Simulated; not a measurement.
# RhF3, r2SCAN +U: a self-consistent calculation at fixed positions

Program: an electronic-structure code (development build), plane waves with its own PAW datasets. The cell is a known structure type with other elements put in, at an estimated volume. It was generated, and needn't be a real material.

## Input

Lengths are in Å, energies in eV and positions fractional. Keys for the starting density, mixing and convergence are left out.

```yaml
crystal:
  lattice:
    - [3.88124963, 0.0, 0.0]
    - [0.0, 3.88124963, 0.0]
    - [0.0, 0.0, 3.88124963]
  atoms:
    - { symbol: Rh, position: [0.0, 0.0, 0.0], spin: 4.0 }
    - { symbol: F, position: [0.5, 0.0, 0.0] }
    - { symbol: F, position: [0.0, 0.5, 0.0] }
    - { symbol: F, position: [0.0, 0.0, 0.5] }
kpoints:
  mp_grid: { grid: [5, 5, 5], shift: [0.0, 0.0, 0.0] }
magnetization:
  spin_polarized: true
scf:
  occupations: { method: gaussian, width: 0.0754 }
hamiltonian:
  pseudopotentials: { kind: paw }
  xc: r2scan
  hubbard:
    projectors: all-electron-ortho-atomic
    sites: [{ species: Rh, l: d, u_eff: 2.56 }]
basis:
  ecutwfc: 500
```

## Result

- Free energy: -8841.0092 eV per cell, -2210.2523 eV per atom (its zero depends on the PAW datasets)
- Energy extrapolated to zero smearing: -8841.0092 eV per cell
- Valence electrons: 38
- k-points at the start of the run: 10
- Spin: collinear, with every site's spin moment under 0.01 μB

Electrons near each atom are the smooth valence density's integral over a sphere (radii in Å: Rh 1.40, F 0.96). The spheres may overlap, only waves up to 11 Å⁻¹ are summed, and the values aren't ionic charges.

| Atom | Electrons |
|---|---|
| Rh 1 | 16.70 |
| F 2 | 6.80 |
| F 3 | 6.80 |
| F 4 | 6.80 |

Eigenvalues of the Hubbard occupation matrices (spin up; spin down):

- Rh 1 4d: 0.28 0.28 0.99 0.99 0.99; 0.28 0.28 0.99 0.99 0.99

Long-wave Fourier components of the smooth valence density, as the integral over the cell of the density times exp(-iG·r), in electrons:

| h k l | d, Å | Re | Im |
|---|---|---|---|
| 0 0 1 | 3.881 | 18.4 | 0.00 |
| 0 1 0 | 3.881 | 18.4 | 0.00 |
| 1 0 0 | 3.881 | 18.4 | 0.00 |
| 0 1 1 | 2.744 | 4.47 | 0.00 |
| 0 1 -1 | 2.744 | 4.47 | 0.00 |
| 1 0 1 | 2.744 | 4.47 | 0.00 |
| 1 0 -1 | 2.744 | 4.47 | 0.00 |
| 1 1 0 | 2.744 | 4.47 | 0.00 |
| 1 -1 0 | 2.744 | 4.47 | 0.00 |
| 1 1 1 | 2.241 | -5.51 | 0.00 |
| 1 1 -1 | 2.241 | -5.51 | 0.00 |
| 1 -1 1 | 2.241 | -5.51 | 0.00 |
| 1 -1 -1 | 2.241 | -5.51 | 0.00 |
| 0 0 2 | 1.941 | 17.9 | 0.00 |

This state isn't known to be the ground state.
